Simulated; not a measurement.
# ErFe3, PBE: a self-consistent calculation at fixed positions

Program: an electronic-structure code (development build), plane waves with its own PAW datasets. The cell is a known structure type with other elements put in, at an estimated volume. It was generated, and needn't be a real material.

## Input

Lengths are in Å, energies in eV and positions fractional. Keys for the starting density, mixing and convergence are left out.

```yaml
crystal:
  lattice:
    - [3.87460379, 0.0, 0.0]
    - [0.0, 3.87460379, 0.0]
    - [0.0, 0.0, 3.87460379]
  atoms:
    - { symbol: Er, position: [0.0, 0.0, 0.0] }
    - { symbol: Fe, position: [0.0, 0.5, 0.5] }
    - { symbol: Fe, position: [0.5, 0.0, 0.5] }
    - { symbol: Fe, position: [0.5, 0.5, 0.0] }
kpoints:
  mp_grid: { grid: [5, 5, 5], shift: [0.0, 0.0, 0.0] }
magnetization:
  spin_polarized: false
scf:
  occupations: { method: methfessel_paxton, width: 0.2382 }
hamiltonian:
  pseudopotentials: { kind: paw }
  xc: pbe
basis:
  ecutwfc: 420
```

## Result

- Free energy: -25524.7392 eV per cell, -6381.1848 eV per atom (its zero depends on the PAW datasets)
- Energy extrapolated to zero smearing: -25524.7380 eV per cell
- Valence electrons: 70
- k-points at the start of the run: 10
- Spin: not polarised

Electrons near each atom are the smooth valence density's integral over a sphere (radii in Å: Er 1.40, Fe 1.40). The spheres may overlap, only waves up to 11 Å⁻¹ are summed, and the values aren't ionic charges.

| Atom | Electrons |
|---|---|
| Er 1 | 20.43 |
| Fe 2 | 15.67 |
| Fe 3 | 15.67 |
| Fe 4 | 15.67 |

Long-wave Fourier components of the smooth valence density, as its integral over the cell times exp(-iG·r), in electrons:

| h k l | d, Å | Re | Im |
|---|---|---|---|
| 0 0 1 | 3.875 | 3.86 | 0.00 |
| 0 1 0 | 3.875 | 3.86 | 0.00 |
| 1 0 0 | 3.875 | 3.86 | 0.00 |
| 0 1 1 | 2.740 | 2.82 | 0.00 |
| 0 1 -1 | 2.740 | 2.82 | 0.00 |
| 1 0 1 | 2.740 | 2.82 | 0.00 |
| 1 0 -1 | 2.740 | 2.82 | 0.00 |
| 1 1 0 | 2.740 | 2.82 | 0.00 |
| 1 -1 0 | 2.740 | 2.82 | 0.00 |
| 1 1 1 | 2.237 | 39.2 | 0.00 |
| 1 1 -1 | 2.237 | 39.2 | 0.00 |
| 1 -1 1 | 2.237 | 39.2 | 0.00 |
| 1 -1 -1 | 2.237 | 39.2 | 0.00 |
| 0 0 2 | 1.937 | 34.1 | 0.00 |

This state isn't known to be the ground state.
